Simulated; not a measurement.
# NiV2Se4, r2SCAN: a self-consistent calculation at fixed positions

Program: an electronic-structure code (development build), plane waves with its own PAW datasets. The cell is disordered. It was generated, and needn't be a real material.

## Input

Lengths are in Å, energies in eV and positions fractional. Keys for the starting density, mixing and convergence are left out.

```yaml
crystal:
  lattice:
    - [5.754118, -0.431277, -0.258959]
    - [-1.277401, 5.637495, 0.843283]
    - [-0.278391, -0.628551, 4.228048]
  atoms:
    - { symbol: Ni, position: [0.285137, 0.70167, 0.691912] }
    - { symbol: V, position: [0.550397, 0.119152, 0.04556] }
    - { symbol: V, position: [0.202214, 0.133551, 0.496827] }
    - { symbol: Se, position: [0.828646, 0.515075, 0.527723] }
    - { symbol: Se, position: [0.455077, 0.559831, 0.213408] }
    - { symbol: Se, position: [0.722447, 0.911691, 0.571695] }
    - { symbol: Se, position: [0.030483, 0.330377, 0.973936] }
kpoints:
  mp_grid: { grid: [4, 3, 4], shift: [0.5, 0.0, 0.0] }
magnetization:
  spin_polarized: false
scf:
  occupations: { method: fermi_dirac, width: 0.0208 }
  lower_state_search: "off"
hamiltonian:
  pseudopotentials: { kind: paw }
  xc: r2scan
basis:
  ecutwfc: 500
```

## Result

- Free energy: -33587.4212 eV per cell, -4798.2030 eV per atom (its zero depends on the PAW datasets)
- Energy extrapolated to zero smearing: -33587.4173 eV per cell
- Valence electrons: 108
- k-points at the start of the run: 24
- Spin: not polarised

Electrons near each atom are the smooth valence density's integral over a sphere (radii in Å: Ni 1.38, V 1.40, Se 1.40). The spheres may overlap, only waves up to 11 Å⁻¹ are summed, and the values aren't ionic charges.

| Atom | Electrons |
|---|---|
| Ni 1 | 17.52 |
| V 2 | 11.72 |
| V 3 | 11.73 |
| Se 4 | 15.10 |
| Se 5 | 15.18 |
| Se 6 | 15.12 |
| Se 7 | 15.18 |

Long-wave Fourier components of the smooth valence density, as its integral over the cell times exp(-iG·r), in electrons:

| h k l | d, Å | Re | Im |
|---|---|---|---|
| 0 1 0 | 5.579 | -11.2 | 1.42 |
| 1 0 0 | 5.490 | -6.32 | -3.64 |
| 1 -1 0 | 4.665 | -7.55 | 20.0 |
| 0 0 1 | 4.263 | -14.6 | 8.91 |
| 1 0 -1 | 3.539 | -8.82 | -19.9 |
| 1 1 0 | 3.437 | -4.86 | -9.79 |
| 0 1 -1 | 3.411 | 8.08 | -25.9 |
| 0 1 1 | 3.363 | -15.4 | -13.7 |
| 1 -1 -1 | 3.264 | -6.54 | 28.3 |
| 1 0 1 | 3.218 | -0.20 | 4.86 |
| 1 -1 1 | 3.041 | -16.6 | -6.72 |
| 1 -2 0 | 2.851 | 13.1 | 4.42 |
| 2 -1 0 | 2.816 | 4.58 | -1.11 |
| 0 2 0 | 2.789 | 5.74 | -14.2 |

This state isn't known to be the ground state.
